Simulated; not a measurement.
# Sn2Lu2Au2GeBaGaH, r2SCAN: a self-consistent calculation at fixed positions

Program: an electronic-structure code (development build), plane waves with its own PAW datasets. The cell is a stack of two films. It was generated, and needn't be a real material.

## Input

Lengths are in Å, energies in eV and positions fractional. Keys for the starting density, mixing and convergence are left out.

```yaml
crystal:
  lattice:
    - [4.985711, 0.022404, -0.119111]
    - [0.020455, 4.491648, 0.086653]
    - [-0.265188, 0.211301, 11.157535]
  atoms:
    - { symbol: Sn, position: [0.117026, 0.31897, 0.22584] }
    - { symbol: Sn, position: [0.660062, 0.804233, 0.50545] }
    - { symbol: Lu, position: [0.652791, 0.789155, 0.211117] }
    - { symbol: Lu, position: [0.152132, 0.264875, 0.494701] }
    - { symbol: Au, position: [0.169888, 0.773327, 0.081322] }
    - { symbol: Au, position: [0.650902, 0.269996, 0.367255] }
    - { symbol: Ge, position: [0.184376, 0.419513, 0.689163] }
    - { symbol: Ba, position: [0.719157, 0.438031, 0.92024] }
    - { symbol: Ga, position: [0.249841, 0.891576, 0.795233] }
    - { symbol: H, position: [0.59048, 0.947049, 0.795279] }
kpoints:
  mp_grid: { grid: [4, 4, 2], shift: [0.5, 0.5, 0.5] }
magnetization:
  spin_polarized: false
scf:
  occupations: { method: cold, width: 0.028 }
  lower_state_search: "off"
hamiltonian:
  pseudopotentials: { kind: paw }
  xc: r2scan
basis:
  ecutwfc: 500
```

## Result

- Free energy: -81967.5868 eV per cell, -8196.7587 eV per atom (its zero depends on the PAW datasets)
- Energy extrapolated to zero smearing: -81967.5869 eV per cell
- Valence electrons: 154
- k-points at the start of the run: 16
- Spin: not polarised

Electrons near each atom are the smooth valence density's integral over a sphere (radii in Å: Sn 1.40, Lu 1.40, Au 1.40, Ge 1.40, Ba 1.40, Ga 1.40, H 0.66). The spheres may overlap, only waves up to 11 Å⁻¹ are summed, and the values aren't ionic charges.

| Atom | Electrons |
|---|---|
| Sn 1 | 12.38 |
| Sn 2 | 12.29 |
| Lu 3 | 22.87 |
| Lu 4 | 23.06 |
| Au 5 | 17.96 |
| Au 6 | 18.14 |
| Ge 7 | 13.17 |
| Ba 8 | 7.35 |
| Ga 9 | 12.03 |
| H 10 | 0.66 |

Long-wave Fourier components of the smooth valence density, as its integral over the cell times exp(-iG·r), in electrons:

| h k l | d, Å | Re | Im |
|---|---|---|---|
| 0 0 1 | 11.142 | -19.2 | -29.5 |
| 0 0 2 | 5.571 | -5.64 | -6.89 |
| 1 0 0 | 4.981 | 3.71 | -14.6 |
| 1 0 -1 | 4.631 | -26.6 | -12.3 |
| 0 1 0 | 4.489 | -3.91 | -0.99 |
| 1 0 1 | 4.468 | 29.6 | 5.89 |
| 0 1 1 | 4.221 | 8.36 | 35.4 |
| 0 1 -1 | 4.109 | -0.38 | 40.9 |
| 1 0 -2 | 3.805 | 30.3 | 9.11 |
| 0 0 3 | 3.714 | -31.9 | -6.82 |
| 1 0 2 | 3.628 | -9.71 | -18.4 |
| 0 1 2 | 3.563 | 26.2 | -9.32 |
| 0 1 -2 | 3.431 | -26.4 | -15.4 |
| 1 1 0 | 3.352 | -27.1 | -14.9 |

This state isn't known to be the ground state.
